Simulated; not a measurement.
# CuO6TeBa2, PBE +U: a self-consistent calculation at fixed positions

Program: an electronic-structure code (development build), plane waves with its own PAW datasets. The cell is strained, with displaced atoms. It was generated, and needn't be a real material.

## Input

Lengths are in Å, energies in eV and positions fractional. Keys for the starting density, mixing and convergence are left out.

```yaml
crystal:
  lattice:
    - [-0.003331, 5.685466, -0.013054]
    - [5.680188, -0.003331, -0.007749]
    - [2.844418, 2.851158, -4.426263]
  atoms:
    - { symbol: Cu, position: [0.010647, 0.008211, 0.968088] }
    - { symbol: O, position: [0.272643, 0.275612, 0.979311] }
    - { symbol: O, position: [0.246832, 0.748154, 0.016836] }
    - { symbol: O, position: [0.763787, 0.741616, 0.001385] }
    - { symbol: O, position: [0.746533, 0.280153, 0.983685] }
    - { symbol: Te, position: [0.488103, 0.484101, 0.996736] }
    - { symbol: O, position: [0.293567, 0.298358, 0.429319] }
    - { symbol: O, position: [0.754479, 0.720965, 0.544795] }
    - { symbol: Ba, position: [0.801524, 0.253307, 0.484218] }
    - { symbol: Ba, position: [0.236709, 0.748762, 0.509873] }
kpoints:
  mp_grid: { grid: [4, 4, 4], shift: [0.0, 0.0, 0.0] }
magnetization:
  spin_polarized: true
scf:
  occupations: { method: fermi_dirac }
hamiltonian:
  pseudopotentials: { kind: paw }
  xc: pbe
  hubbard:
    projectors: all-electron-ortho-atomic
    sites: [{ species: Cu, l: d, u_eff: 6.3 }, { species: O, l: p, u_eff: 0.0 }]
    v: [{ species: [Cu, O], l: [d, p], v: 0.75, r_cut: 2.322 }]
basis:
  ecutwfc: 420
```

## Result

- Free energy: -28909.3182 eV per cell, -2890.9318 eV per atom (its zero depends on the PAW datasets)
- Energy extrapolated to zero smearing: -28909.3062 eV per cell
- Valence electrons: 91
- k-points at the start of the run: 36
- Spin: collinear
- Total spin moment of the cell: about 1.0 μB

Electrons near each atom are the smooth valence density's integral over a sphere (radii in Å: Cu 1.40, O 0.95, Te 1.40, Ba 1.40). The spheres may overlap, only waves up to 11 Å⁻¹ are summed, and the values aren't ionic charges. The spin moments are the program's own, from other spheres that don't overlap.

| Atom | Electrons | Spin moment, μB |
|---|---|---|
| Cu 1 | 18.50 | 0.58 |
| O 2 | 5.83 | 0.02 |
| O 3 | 5.66 | 0.08 |
| O 4 | 5.62 | 0.12 |
| O 5 | 5.76 | 0.05 |
| Te 6 | 15.33 | 0.01 |
| O 7 | 5.71 | 0.04 |
| O 8 | 5.66 | 0.03 |
| Ba 9 | 7.40 | 0.00 |
| Ba 10 | 7.39 | 0.00 |

Long-wave Fourier components of the smooth valence density, as its integral over the cell times exp(-iG·r), in electrons:

| h k l | d, Å | Re | Im |
|---|---|---|---|
| 1 0 1 | 4.790 | -0.42 | 1.39 |
| 0 1 1 | 4.783 | 1.89 | 1.01 |
| 0 1 0 | 4.771 | -0.54 | -1.66 |
| 1 0 0 | 4.771 | 5.36 | -1.99 |
| 0 0 1 | 4.416 | 27.6 | 3.10 |
| 1 -1 0 | 4.021 | 27.2 | -2.04 |
| 1 1 1 | 4.016 | 26.9 | 3.68 |
| 1 1 2 | 2.979 | 20.9 | 5.57 |
| 1 -1 1 | 2.975 | 22.0 | 1.09 |
| 1 -1 -1 | 2.971 | 20.8 | -4.96 |
| 1 1 0 | 2.963 | 21.5 | 1.71 |
| 2 0 1 | 2.843 | 19.6 | 0.40 |
| 0 2 1 | 2.840 | 20.2 | 4.98 |
| 1 0 2 | 2.619 | 8.77 | 3.45 |

This state isn't known to be the ground state.
